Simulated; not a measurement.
# Cr2F4, PBE: a self-consistent calculation at fixed positions

Program: an electronic-structure code (development build), plane waves with its own PAW datasets. The cell is a known structure type with other elements put in, at an estimated volume. It was generated, and needn't be a real material.

## Input

Lengths are in Å, energies in eV and positions fractional. Keys for the starting density, mixing and convergence are left out.

```yaml
crystal:
  lattice:
    - [4.9961248, 0.0, 0.0]
    - [0.0, 4.9961248, 0.0]
    - [0.0, 0.0, 3.28421101]
  atoms:
    - { symbol: Cr, position: [0.0, 0.0, 0.0], spin: 4.0 }
    - { symbol: Cr, position: [0.5, 0.5, 0.5], spin: -4.0 }
    - { symbol: F, position: [0.304, 0.304, 0.0] }
    - { symbol: F, position: [0.696, 0.696, 0.0] }
    - { symbol: F, position: [0.804, 0.196, 0.5] }
    - { symbol: F, position: [0.196, 0.804, 0.5] }
kpoints:
  mp_grid: { grid: [4, 4, 6], shift: [0.5, 0.5, 0.5] }
magnetization:
  spin_polarized: true
scf:
  occupations: { method: fermi_dirac }
hamiltonian:
  pseudopotentials: { kind: paw }
  xc: pbe
basis:
  ecutwfc: 420
```

## Result

- Free energy: -9990.8114 eV per cell, -1665.1352 eV per atom (its zero depends on the PAW datasets)
- Energy extrapolated to zero smearing: -9990.7580 eV per cell
- Valence electrons: 56
- k-points at the start of the run: 18
- Spin: collinear
- Total spin moment of the cell: about -8.0 μB

Electrons near each atom are the smooth valence density's integral over a sphere (radii in Å: Cr 1.40, F 0.96). The spheres may overlap, only waves up to 11 Å⁻¹ are summed, and the values aren't ionic charges. The spin moments are the program's own, from other spheres that don't overlap.

| Atom | Electrons | Spin moment, μB |
|---|---|---|
| Cr 1 | 13.03 | -3.30 |
| Cr 2 | 13.03 | -3.30 |
| F 3 | 6.70 | -0.03 |
| F 4 | 6.70 | -0.03 |
| F 5 | 6.70 | -0.03 |
| F 6 | 6.70 | -0.03 |

Long-wave Fourier components of the smooth valence density, as the integral over the cell of the density times exp(-iG·r), in electrons:

| h k l | d, Å | Re | Im |
|---|---|---|---|
| 1 1 0 | 3.533 | 23.0 | 0.00 |
| 1 -1 0 | 3.533 | 23.0 | 0.00 |
| 0 1 1 | 2.744 | 10.8 | 0.00 |
| 0 1 -1 | 2.744 | 10.8 | 0.00 |
| 1 0 1 | 2.744 | 10.8 | 0.00 |
| 1 0 -1 | 2.744 | 10.8 | 0.00 |
| 0 2 0 | 2.498 | 1.41 | 0.00 |
| 2 0 0 | 2.498 | 1.41 | 0.00 |
| 1 1 1 | 2.405 | -16.9 | 0.00 |
| 1 1 -1 | 2.405 | -16.9 | 0.00 |
| 1 -1 1 | 2.405 | 16.9 | 0.00 |
| 1 -1 -1 | 2.405 | 16.9 | 0.00 |
| 1 2 0 | 2.234 | 10.6 | 0.00 |
| 1 -2 0 | 2.234 | -10.6 | 0.00 |

This state isn't known to be the ground state.
